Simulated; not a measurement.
# NiBaHo2O5, r2SCAN: a self-consistent calculation at fixed positions

Program: an electronic-structure code (development build), plane waves with its own PAW datasets. The cell is a known structure type with other elements put in, then strained and with its atoms displaced. It was generated, and needn't be a real material.

## Input

Lengths are in Å, energies in eV and positions fractional. Keys for the starting density, mixing and convergence are left out.

```yaml
crystal:
  lattice:
    - [-0.00464, 5.868112, -0.010963]
    - [3.796763, -0.003027, 0.005753]
    - [1.887388, 2.943323, -5.732373]
  atoms:
    - { symbol: Ni, position: [0.506285, 0.501615, 0.994233] }
    - { symbol: Ba, position: [0.98373, 0.974766, 0.010935] }
    - { symbol: Ho, position: [0.696033, 0.195825, 0.59156] }
    - { symbol: Ho, position: [0.289643, 0.803868, 0.404255] }
    - { symbol: O, position: [0.101604, 0.335172, 0.348089] }
    - { symbol: O, position: [0.563303, 0.324647, 0.35833] }
    - { symbol: O, position: [0.907219, 0.662221, 0.655624] }
    - { symbol: O, position: [0.430901, 0.672229, 0.649053] }
    - { symbol: O, position: [0.503184, 0.009648, 0.995223] }
kpoints:
  mp_grid: { grid: [4, 5, 3], shift: [0.0, 0.5, 0.5] }
magnetization:
  spin_polarized: false
scf:
  occupations: { method: fermi_dirac, width: 0.1388 }
  lower_state_search: standard
hamiltonian:
  pseudopotentials: { kind: paw }
  xc: r2scan
basis:
  ecutwfc: 500
```

## Result

- Free energy: -37318.7309 eV per cell, -4146.5257 eV per atom (its zero depends on the PAW datasets)
- Energy extrapolated to zero smearing: -37318.2108 eV per cell
- Valence electrons: 100
- k-points at the start of the run: 31
- Spin: not polarised

Electrons near each atom are the smooth valence density's integral over a sphere (radii in Å: Ni 1.38, Ba 1.40, Ho 1.40, O 0.95). The spheres may overlap, only waves up to 11 Å⁻¹ are summed, and the values aren't ionic charges.

| Atom | Electrons |
|---|---|
| Ni 1 | 17.73 |
| Ba 2 | 7.30 |
| Ho 3 | 19.24 |
| Ho 4 | 19.21 |
| O 5 | 5.69 |
| O 6 | 5.73 |
| O 7 | 5.69 |
| O 8 | 5.69 |
| O 9 | 5.78 |

Long-wave Fourier components of the smooth valence density, as its integral over the cell times exp(-iG·r), in electrons:

| h k l | d, Å | Re | Im |
|---|---|---|---|
| 0 0 1 | 5.730 | -14.4 | 0.14 |
| 1 0 1 | 5.231 | -26.0 | 0.00 |
| 1 0 0 | 5.215 | -26.4 | 0.52 |
| 0 1 0 | 3.607 | -4.99 | 0.48 |
| 0 1 1 | 3.601 | -6.08 | 0.06 |
| 1 0 2 | 3.207 | 7.72 | 0.70 |
| 1 0 -1 | 3.196 | 9.18 | 2.72 |
| 1 -1 0 | 3.190 | -13.9 | -2.06 |
| 1 1 1 | 3.185 | -13.2 | -0.92 |
| 2 0 1 | 2.934 | 29.8 | 3.03 |
| 0 0 2 | 2.865 | 25.3 | 1.23 |
| 1 -1 1 | 2.793 | 32.0 | 0.38 |
| 1 1 0 | 2.785 | 31.1 | 1.74 |
| 1 1 2 | 2.784 | 32.7 | 2.19 |

This state isn't known to be the ground state.
